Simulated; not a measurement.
# LuS4, a composed functional: a self-consistent calculation at fixed positions

Program: an electronic-structure code (development build), plane waves with its own PAW datasets. The system is an isolated atom, molecule or cluster in a periodic box.

## Input

Lengths are in Å, energies in eV and positions fractional. Keys for the starting density, mixing and convergence are left out.

```yaml
crystal:
  lattice:
    - [13.624093, 0.0, 0.0]
    - [0.0, 13.987812, 0.0]
    - [0.0, 0.0, 14.288405]
  atoms:
    - { symbol: Lu, position: [0.528626129, 0.544782129, 0.503190829] }
    - { symbol: S, position: [0.361295926, 0.648098694, 0.503566006] }
    - { symbol: S, position: [0.638704074, 0.596037224, 0.655501816] }
    - { symbol: S, position: [0.633366284, 0.57747851, 0.344498184] }
    - { symbol: S, position: [0.489800151, 0.351901306, 0.516973298] }
kpoints:
  mp_grid: { grid: [1, 1, 1], shift: [0.0, 0.0, 0.0] }
magnetization:
  spin_polarized: true
scf:
  occupations: { method: fermi_dirac }
hamiltonian:
  pseudopotentials: { kind: paw }
  xc: { exchange: { slater: 0.8, b88: 0.2 }, correlation: pbe }
basis:
  ecutwfc: 420
```

## Result

- Free energy: -17926.9234 eV per cell, -3585.3847 eV per atom (its zero depends on the PAW datasets)
- Energy extrapolated to zero smearing: -17926.7553 eV per cell
- Valence electrons: 49
- k-points at the start of the run: 1
- Spin: collinear
- Total spin moment of the cell: about 5.0 μB

Electrons near each atom are the smooth valence density's integral over a sphere (radii in Å: Lu 1.40, S 1.32). The spheres may overlap, only waves up to 11 Å⁻¹ are summed, and the values aren't ionic charges. The spin moments are the program's own, from other spheres that don't overlap.

| Atom | Electrons | Spin moment, μB |
|---|---|---|
| Lu 1 | 22.76 | -0.04 |
| S 2 | 4.90 | 0.85 |
| S 3 | 4.88 | 0.90 |
| S 4 | 4.89 | 0.87 |
| S 5 | 4.88 | 0.91 |

Long-wave Fourier components of the smooth valence density, as its integral over the cell times exp(-iG·r), in electrons:

| h k l | d, Å | Re | Im |
|---|---|---|---|
| 0 0 1 | 14.288 | -42.3 | 1.24 |
| 0 1 0 | 13.988 | -40.1 | 12.8 |
| 1 0 0 | 13.624 | -40.9 | 8.27 |
| 0 1 1 | 9.995 | 34.5 | -10.4 |
| 0 1 -1 | 9.995 | 34.9 | -9.23 |
| 1 0 1 | 9.860 | 36.4 | -5.31 |
| 1 0 -1 | 9.860 | 36.5 | -3.26 |
| 1 1 0 | 9.760 | 31.6 | -17.1 |
| 1 -1 0 | 9.760 | 36.4 | 0.15 |
| 1 1 1 | 8.059 | -30.2 | 12.2 |
| 1 1 -1 | 8.059 | -29.8 | 11.8 |
| 1 -1 1 | 8.059 | -31.0 | -0.75 |
| 1 -1 -1 | 8.059 | -30.9 | -2.58 |
| 0 0 2 | 7.144 | 29.1 | -2.25 |

This state isn't known to be the ground state.
